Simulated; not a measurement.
# Th2O8Si2, r2SCAN: a self-consistent calculation at fixed positions

Program: an electronic-structure code (development build), plane waves with its own PAW datasets. The cell is disordered. It was generated, and needn't be a real material.

## Input

Lengths are in Å, energies in eV and positions fractional. Keys for the starting density, mixing and convergence are left out.

```yaml
crystal:
  lattice:
    - [4.861462, -0.403421, -0.065295]
    - [0.204194, 5.789989, -0.109192]
    - [-0.354685, 0.26194, 5.845564]
  atoms:
    - { symbol: Th, position: [0.284671, 0.360901, 0.422635] }
    - { symbol: Th, position: [0.707122, 0.508068, 0.976689] }
    - { symbol: O, position: [0.949479, 0.966559, 0.631764] }
    - { symbol: O, position: [0.144431, 0.986705, 0.901489] }
    - { symbol: O, position: [0.674034, 0.720481, 0.42617] }
    - { symbol: O, position: [0.30656, 0.770752, 0.109932] }
    - { symbol: O, position: [0.861263, 0.009801, 0.335558] }
    - { symbol: O, position: [0.98512, 0.138025, 0.088618] }
    - { symbol: O, position: [0.806539, 0.248671, 0.614073] }
    - { symbol: O, position: [0.172114, 0.306375, 0.867908] }
    - { symbol: Si, position: [0.191397, 0.679805, 0.775514] }
    - { symbol: Si, position: [0.293064, 0.867941, 0.441237] }
kpoints:
  mp_grid: { grid: [4, 3, 3], shift: [0.5, 0.5, 0.0] }
magnetization:
  spin_polarized: false
scf:
  occupations: { method: gaussian, width: 0.0478 }
  lower_state_search: "off"
hamiltonian:
  pseudopotentials: { kind: paw }
  xc: r2scan
basis:
  ecutwfc: 500
```

## Result

- Free energy: -32295.2060 eV per cell, -2691.2672 eV per atom (its zero depends on the PAW datasets)
- Energy extrapolated to zero smearing: -32295.2038 eV per cell
- Valence electrons: 80
- k-points at the start of the run: 18
- Spin: not polarised

Electrons near each atom are the smooth valence density's integral over a sphere (radii in Å: Th 1.40, O 0.95, Si 1.40). The spheres may overlap, only waves up to 11 Å⁻¹ are summed, and the values aren't ionic charges.

| Atom | Electrons |
|---|---|
| Th 1 | 8.47 |
| Th 2 | 8.43 |
| O 3 | 5.45 |
| O 4 | 5.51 |
| O 5 | 5.50 |
| O 6 | 5.60 |
| O 7 | 5.44 |
| O 8 | 5.51 |
| O 9 | 5.48 |
| O 10 | 5.52 |
| Si 11 | 3.87 |
| Si 12 | 3.53 |

Long-wave Fourier components of the smooth valence density, as its integral over the cell times exp(-iG·r), in electrons:

| h k l | d, Å | Re | Im |
|---|---|---|---|
| 0 0 1 | 5.843 | -0.02 | 0.46 |
| 0 1 0 | 5.787 | 4.64 | -4.13 |
| 1 0 0 | 4.859 | 13.7 | -2.53 |
| 0 1 1 | 4.154 | 2.71 | -1.40 |
| 0 1 -1 | 4.071 | -8.40 | 1.30 |
| 1 0 -1 | 3.885 | 1.66 | -14.3 |
| 1 -1 0 | 3.808 | 15.1 | 9.24 |
| 1 1 0 | 3.640 | 14.2 | -9.82 |
| 1 0 1 | 3.603 | 4.48 | -2.94 |
| 1 -1 -1 | 3.302 | -9.60 | -5.40 |
| 1 1 -1 | 3.154 | 2.76 | -13.3 |
| 1 -1 1 | 3.089 | 2.25 | -7.26 |
| 1 1 1 | 3.030 | 4.56 | -11.6 |
| 0 0 2 | 2.922 | 9.78 | 3.84 |

This state isn't known to be the ground state.
